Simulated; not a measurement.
# Yb4Cd4Zr4, PBE +U: a self-consistent calculation at fixed positions

Program: an electronic-structure code (development build), plane waves with its own PAW datasets. The cell is a known structure type with other elements put in, then strained and with its atoms displaced. It was generated, and needn't be a real material.

## Input

Lengths are in Å, energies in eV and positions fractional. Keys for the starting density, mixing and convergence are left out.

```yaml
crystal:
  lattice:
    - [6.9938, -0.025906, 0.057351]
    - [-0.01533, 4.17383, -0.073764]
    - [0.068652, -0.149219, 8.676189]
  atoms:
    - { symbol: Yb, position: [0.057159, 0.248205, 0.682261] }
    - { symbol: Yb, position: [0.460482, 0.744569, 0.170702] }
    - { symbol: Yb, position: [0.538311, 0.237791, 0.815321] }
    - { symbol: Yb, position: [0.951643, 0.771639, 0.328306] }
    - { symbol: Cd, position: [0.134071, 0.24705, 0.054955] }
    - { symbol: Cd, position: [0.355236, 0.749536, 0.569076] }
    - { symbol: Cd, position: [0.65041, 0.258306, 0.434891] }
    - { symbol: Cd, position: [0.85286, 0.757744, 0.935067] }
    - { symbol: Zr, position: [0.247398, 0.259121, 0.375532] }
    - { symbol: Zr, position: [0.230613, 0.750177, 0.852978] }
    - { symbol: Zr, position: [0.750789, 0.243118, 0.133939] }
    - { symbol: Zr, position: [0.747994, 0.753791, 0.633095] }
kpoints:
  mp_grid: { grid: [3, 4, 2], shift: [0.0, 0.5, 0.0] }
magnetization:
  spin_polarized: false
scf:
  occupations: { method: fermi_dirac }
hamiltonian:
  pseudopotentials: { kind: paw }
  xc: pbe
  hubbard:
    projectors: all-electron-ortho-atomic
    sites: [{ species: Zr, l: d, u_eff: 1.61 }]
basis:
  ecutwfc: 420
```

## Result

- Free energy: -104920.3005 eV per cell, -8743.3584 eV per atom (its zero depends on the PAW datasets)
- Energy extrapolated to zero smearing: -104920.0781 eV per cell
- Valence electrons: 224
- k-points at the start of the run: 12
- Spin: not polarised

Electrons near each atom are the smooth valence density's integral over a sphere (radii in Å: Yb 1.40, Cd 1.40, Zr 1.40). The spheres may overlap, only waves up to 11 Å⁻¹ are summed, and the values aren't ionic charges.

| Atom | Electrons |
|---|---|
| Yb 1 | 22.35 |
| Yb 2 | 22.22 |
| Yb 3 | 22.25 |
| Yb 4 | 22.27 |
| Cd 5 | 19.08 |
| Cd 6 | 19.18 |
| Cd 7 | 19.12 |
| Cd 8 | 19.14 |
| Zr 9 | 10.20 |
| Zr 10 | 10.36 |
| Zr 11 | 10.28 |
| Zr 12 | 10.25 |

Eigenvalues of the Hubbard occupation matrices (for one spin):

- Zr 9 4d: 0.32 0.33 0.33 0.36 0.40
- Zr 10 4d: 0.31 0.33 0.36 0.40 0.42
- Zr 11 4d: 0.30 0.32 0.37 0.39 0.40
- Zr 12 4d: 0.32 0.33 0.34 0.37 0.40

Long-wave Fourier components of the smooth valence density, as its integral over the cell times exp(-iG·r), in electrons:

| h k l | d, Å | Re | Im |
|---|---|---|---|
| 0 0 1 | 8.671 | -0.76 | 4.06 |
| 1 0 0 | 6.993 | 1.51 | 0.11 |
| 1 0 1 | 5.486 | 10.7 | 0.59 |
| 1 0 -1 | 5.402 | -0.40 | 0.76 |
| 0 0 2 | 4.336 | -6.46 | 0.19 |
| 0 1 0 | 4.172 | 3.95 | -0.10 |
| 0 1 -1 | 3.812 | -18.8 | -0.50 |
| 1 0 2 | 3.712 | -19.2 | 6.72 |
| 0 1 1 | 3.709 | 21.1 | 0.57 |
| 1 0 -2 | 3.659 | 24.3 | -4.09 |
| 1 -1 0 | 3.594 | 5.06 | 2.42 |
| 1 1 0 | 3.572 | 0.70 | 1.19 |
| 2 0 0 | 3.497 | 18.0 | -3.51 |
| 1 -1 1 | 3.366 | 15.9 | 1.25 |

This state isn't known to be the ground state.
